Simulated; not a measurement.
# Si8Ag8Hg4, r2SCAN: a self-consistent calculation at fixed positions

Program: an electronic-structure code (development build), plane waves with its own PAW datasets. The cell is a crystal's, with a point defect. It was generated, and needn't be a real material.

## Input

Lengths are in Å, energies in eV and positions fractional. Keys for the starting density, mixing and convergence are left out.

```yaml
crystal:
  lattice:
    - [-2.015472, 1.980154, 5.324236]
    - [8.189446, 0.161608, -0.013198]
    - [0.161608, 8.242861, -0.062266]
  atoms:
    - { symbol: Si, position: [0.747325, 0.18706, 0.301765] }
    - { symbol: Si, position: [0.721261, 0.69062, 0.331635] }
    - { symbol: Si, position: [0.783749, 0.178732, 0.849008] }
    - { symbol: Si, position: [0.774017, 0.685051, 0.804025] }
    - { symbol: Si, position: [0.274044, 0.305963, 0.159717] }
    - { symbol: Ag, position: [0.218899, 0.777498, 0.189766] }
    - { symbol: Si, position: [0.255602, 0.3178, 0.70642] }
    - { symbol: Si, position: [0.270987, 0.81492, 0.674706] }
    - { symbol: Ag, position: [0.548069, 0.148251, 0.587297] }
    - { symbol: Ag, position: [0.514123, 0.652571, 0.644827] }
    - { symbol: Ag, position: [0.475659, 0.080277, 0.132051] }
    - { symbol: Ag, position: [0.499895, 0.619921, 0.127146] }
    - { symbol: Ag, position: [0.452218, 0.38104, 0.870569] }
    - { symbol: Si, position: [0.542985, 0.897387, 0.86111] }
    - { symbol: Ag, position: [0.494244, 0.382253, 0.387236] }
    - { symbol: Ag, position: [0.490904, 0.883451, 0.362814] }
    - { symbol: Hg, position: [0.971364, 0.983585, 0.006785] }
    - { symbol: Hg, position: [0.04806, 0.525937, 0.026718] }
    - { symbol: Hg, position: [0.973708, 0.01548, 0.496232] }
    - { symbol: Hg, position: [0.963794, 0.488465, 0.537807] }
kpoints:
  mp_grid: { grid: [4, 3, 3], shift: [0.0, 0.0, 0.0] }
magnetization:
  spin_polarized: false
scf:
  occupations: { method: tetrahedron }
  lower_state_search: "off"
hamiltonian:
  pseudopotentials: { kind: paw }
  xc: r2scan
basis:
  ecutwfc: 500
```

## Result

- Free energy: -121240.9676 eV per cell, -6062.0484 eV per atom (its zero depends on the PAW datasets)
- Valence electrons: 264
- k-points at the start of the run: 19
- Spin: not polarised

Electrons near each atom are the smooth valence density's integral over a sphere (radii in Å: Si 1.40, Ag 1.40, Hg 1.40). The spheres may overlap, only waves up to 11 Å⁻¹ are summed, and the values aren't ionic charges.

| Atom | Electrons |
|---|---|
| Si 1 | 3.58 |
| Si 2 | 3.51 |
| Si 3 | 3.42 |
| Si 4 | 3.44 |
| Si 5 | 3.47 |
| Ag 6 | 18.52 |
| Si 7 | 3.89 |
| Si 8 | 3.48 |
| Ag 9 | 18.39 |
| Ag 10 | 18.59 |
| Ag 11 | 18.56 |
| Ag 12 | 18.45 |
| Ag 13 | 18.68 |
| Si 14 | 3.45 |
| Ag 15 | 18.37 |
| Ag 16 | 18.57 |
| Hg 17 | 18.59 |
| Hg 18 | 18.62 |
| Hg 19 | 18.56 |
| Hg 20 | 18.56 |

Long-wave Fourier components of the smooth valence density, as its integral over the cell times exp(-iG·r), in electrons:

| h k l | d, Å | Re | Im |
|---|---|---|---|
| 0 0 1 | 7.724 | -5.87 | -25.4 |
| 0 1 0 | 7.635 | -5.12 | 9.91 |
| 0 1 1 | 5.923 | 14.0 | -6.88 |
| 1 -1 0 | 5.377 | -3.66 | -0.24 |
| 1 0 1 | 5.345 | -3.88 | -11.5 |
| 1 0 0 | 5.336 | -46.9 | -10.9 |
| 0 1 -1 | 5.042 | -25.8 | 27.6 |
| 1 -1 1 | 5.007 | 4.34 | 23.4 |
| 1 -1 -1 | 3.990 | 10.2 | -22.8 |
| 1 1 1 | 3.940 | -1.59 | 10.6 |
| 0 0 2 | 3.862 | 38.8 | -31.9 |
| 1 -2 0 | 3.825 | 29.2 | 6.03 |
| 1 0 2 | 3.823 | 42.4 | 13.3 |
| 0 2 0 | 3.817 | 39.2 | -8.17 |

This state isn't known to be the ground state.
